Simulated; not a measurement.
# Zn2TbAl2, PBE: a self-consistent calculation at fixed positions

Program: an electronic-structure code (development build), plane waves with its own PAW datasets. The cell is a known structure type with other elements put in, then strained and with its atoms displaced. It was generated, and needn't be a real material.

## Input

Lengths are in Å, energies in eV and positions fractional. Keys for the starting density, mixing and convergence are left out.

```yaml
crystal:
  lattice:
    - [0.002485, 4.290401, -0.001017]
    - [4.294762, 0.002485, 0.003101]
    - [2.14459, 2.147765, -5.599318]
  atoms:
    - { symbol: Zn, position: [0.363428, 0.364705, 0.241758] }
    - { symbol: Zn, position: [0.620107, 0.617204, 0.771127] }
    - { symbol: Tb, position: [0.0064, 0.998984, 0.003476] }
    - { symbol: Al, position: [0.761244, 0.232001, 0.514089] }
    - { symbol: Al, position: [0.244114, 0.757554, 0.479532] }
kpoints:
  mp_grid: { grid: [5, 5, 3], shift: [0.5, 0.5, 0.5] }
magnetization:
  spin_polarized: false
scf:
  occupations: { method: fermi_dirac }
  lower_state_search: "off"
hamiltonian:
  pseudopotentials: { kind: paw }
  xc: pbe
basis:
  ecutwfc: 420
```

## Result

- Free energy: -17653.5079 eV per cell, -3530.7016 eV per atom (its zero depends on the PAW datasets)
- Energy extrapolated to zero smearing: -17653.0628 eV per cell
- Valence electrons: 49
- k-points at the start of the run: 38
- Spin: not polarised

Electrons near each atom are the smooth valence density's integral over a sphere (radii in Å: Zn 1.40, Tb 1.40, Al 1.40). The spheres may overlap, only waves up to 11 Å⁻¹ are summed, and the values aren't ionic charges.

| Atom | Electrons |
|---|---|
| Zn 1 | 11.45 |
| Zn 2 | 11.37 |
| Tb 3 | 16.75 |
| Al 4 | 2.05 |
| Al 5 | 2.07 |

Long-wave Fourier components of the smooth valence density, as its integral over the cell times exp(-iG·r), in electrons:

| h k l | d, Å | Re | Im |
|---|---|---|---|
| 0 0 1 | 5.600 | 14.2 | -0.51 |
| 0 1 0 | 4.012 | 0.60 | -0.68 |
| 0 1 1 | 4.008 | -0.97 | -0.46 |
| 1 0 1 | 4.007 | -1.64 | -1.05 |
| 1 0 0 | 4.006 | 0.70 | -1.27 |
| 1 1 1 | 3.037 | 27.4 | 0.46 |
| 1 -1 0 | 3.034 | 27.6 | -0.58 |
| 0 1 -1 | 2.820 | 21.4 | 1.34 |
| 1 0 2 | 2.817 | 20.2 | -1.18 |
| 1 0 -1 | 2.816 | 21.7 | 0.79 |
| 0 1 2 | 2.816 | 20.1 | -0.65 |
| 0 0 2 | 2.800 | -4.25 | 0.84 |
| 1 1 0 | 2.671 | 10.6 | -0.40 |
| 1 1 2 | 2.669 | 14.3 | -0.70 |

This state isn't known to be the ground state.
